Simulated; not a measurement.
# Ba2WNiO5, r2SCAN: a self-consistent calculation at fixed positions

Program: an electronic-structure code (development build), plane waves with its own PAW datasets. The cell is a crystal's, with a point defect. It was generated, and needn't be a real material.

## Input

Lengths are in Å, energies in eV and positions fractional. Keys for the starting density, mixing and convergence are left out.

```yaml
crystal:
  lattice:
    - [-0.238741, 4.172362, 4.121071]
    - [3.919754, -0.113026, 3.995357]
    - [3.825413, 3.952306, -0.018685]
  atoms:
    - { symbol: Ba, position: [0.248865, 0.230842, 0.26419] }
    - { symbol: Ba, position: [0.755494, 0.745903, 0.78194] }
    - { symbol: W, position: [0.986648, 0.018003, 0.023734] }
    - { symbol: Ni, position: [0.526693, 0.485109, 0.512842] }
    - { symbol: O, position: [0.233845, 0.746158, 0.243896] }
    - { symbol: O, position: [0.21577, 0.795406, 0.743826] }
    - { symbol: O, position: [0.774206, 0.254604, 0.734195] }
    - { symbol: O, position: [0.284595, 0.242982, 0.738181] }
    - { symbol: O, position: [0.745448, 0.73768, 0.261382] }
kpoints:
  mp_grid: { grid: [4, 4, 4], shift: [0.0, 0.5, 0.5] }
magnetization:
  spin_polarized: false
scf:
  occupations: { method: fermi_dirac }
  lower_state_search: "off"
hamiltonian:
  pseudopotentials: { kind: paw }
  xc: r2scan
total_charge: 2
basis:
  ecutwfc: 500
```

## Result

- Free energy: -31041.3343 eV per cell, -3449.0371 eV per atom (its zero depends on the PAW datasets)
- Energy extrapolated to zero smearing: -31041.3057 eV per cell
- Valence electrons: 80
- k-points at the start of the run: 32
- Spin: not polarised

Electrons near each atom are the smooth valence density's integral over a sphere (radii in Å: Ba 1.40, W 1.40, Ni 1.38, O 0.95). The spheres may overlap, only waves up to 11 Å⁻¹ are summed, and the values aren't ionic charges.

| Atom | Electrons |
|---|---|
| Ba 1 | 7.32 |
| Ba 2 | 7.31 |
| W 3 | 12.23 |
| Ni 4 | 17.53 |
| O 5 | 5.60 |
| O 6 | 5.57 |
| O 7 | 5.61 |
| O 8 | 5.57 |
| O 9 | 5.61 |

Long-wave Fourier components of the smooth valence density, as its integral over the cell times exp(-iG·r), in electrons:

| h k l | d, Å | Re | Im |
|---|---|---|---|
| 1 0 0 | 4.911 | -3.79 | -1.87 |
| 0 1 0 | 4.713 | -3.89 | 2.71 |
| 0 0 1 | 4.570 | -6.31 | 5.15 |
| 1 1 1 | 4.538 | -6.28 | 6.31 |
| 1 0 1 | 4.107 | 18.2 | -2.76 |
| 1 1 0 | 4.065 | 18.5 | -2.30 |
| 0 1 1 | 3.980 | 29.0 | 1.28 |
| 1 -1 0 | 2.982 | 22.6 | -6.15 |
| 2 1 1 | 2.924 | 13.0 | -3.76 |
| 1 0 -1 | 2.894 | 21.8 | 0.39 |
| 0 1 -1 | 2.855 | 12.5 | 2.65 |
| 1 2 1 | 2.796 | 21.0 | -1.21 |
| 1 1 2 | 2.749 | 19.9 | -7.43 |
| 2 0 1 | 2.551 | -7.39 | 1.93 |

This state isn't known to be the ground state.
